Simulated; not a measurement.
# K4Ag2Sb2, r2SCAN: a self-consistent calculation at fixed positions

Program: an electronic-structure code (development build), plane waves with its own PAW datasets. The cell is strained, with displaced atoms. It was generated, and needn't be a real material.

## Input

Lengths are in Å, energies in eV and positions fractional. Keys for the starting density, mixing and convergence are left out.

```yaml
crystal:
  lattice:
    - [5.304522, 4.109015, 0.06384]
    - [5.286464, -4.086272, 0.13493]
    - [-0.119567, 0.053853, -6.283966]
  atoms:
    - { symbol: K, position: [0.692607, 0.960891, 0.752811] }
    - { symbol: K, position: [0.336335, 0.010649, 0.289083] }
    - { symbol: K, position: [0.981799, 0.683352, 0.231148] }
    - { symbol: K, position: [0.017251, 0.325484, 0.74417] }
    - { symbol: Ag, position: [0.494845, 0.509227, 0.996866] }
    - { symbol: Ag, position: [0.495296, 0.508556, 0.486978] }
    - { symbol: Sb, position: [0.234722, 0.782948, 0.74458] }
    - { symbol: Sb, position: [0.753965, 0.254216, 0.233976] }
kpoints:
  mp_grid: { grid: [3, 3, 3], shift: [0.0, 0.0, 0.0] }
magnetization:
  spin_polarized: false
scf:
  occupations: { method: tetrahedron }
  lower_state_search: "off"
hamiltonian:
  pseudopotentials: { kind: paw }
  xc: r2scan
basis:
  ecutwfc: 500
```

## Result

- Free energy: -34379.9276 eV per cell, -4297.4910 eV per atom (its zero depends on the PAW datasets)
- Valence electrons: 104
- k-points at the start of the run: 14
- Spin: not polarised

Electrons near each atom are the smooth valence density's integral over a sphere (radii in Å: K 1.40, Ag 1.40, Sb 1.40). The spheres may overlap, only waves up to 11 Å⁻¹ are summed, and the values aren't ionic charges.

| Atom | Electrons |
|---|---|
| K 1 | 7.83 |
| K 2 | 7.84 |
| K 3 | 7.83 |
| K 4 | 7.83 |
| Ag 5 | 18.09 |
| Ag 6 | 18.10 |
| Sb 7 | 13.20 |
| Sb 8 | 13.22 |

Long-wave Fourier components of the smooth valence density, as the integral over the cell of the density times exp(-iG·r), in electrons:

| h k l | d, Å | Re | Im |
|---|---|---|---|
| 1 0 0 | 6.495 | -24.4 | -0.39 |
| 0 1 0 | 6.465 | -23.7 | 3.18 |
| 0 0 1 | 6.280 | -0.14 | -0.72 |
| 1 1 0 | 5.293 | 42.5 | -2.67 |
| 0 1 -1 | 4.590 | 11.6 | -3.85 |
| 1 0 -1 | 4.536 | -11.9 | 0.29 |
| 1 0 1 | 4.494 | 14.4 | 5.96 |
| 0 1 1 | 4.424 | -15.0 | 2.89 |
| 1 1 -1 | 4.125 | 0.24 | 3.47 |
| 1 -1 0 | 4.097 | 0.40 | -0.22 |
| 1 1 1 | 3.974 | 2.39 | 0.81 |
| 1 -1 1 | 3.459 | -18.1 | 1.77 |
| 1 -1 -1 | 3.405 | 17.7 | -0.38 |
| 2 0 0 | 3.247 | 11.9 | 1.59 |

This state isn't known to be the ground state.
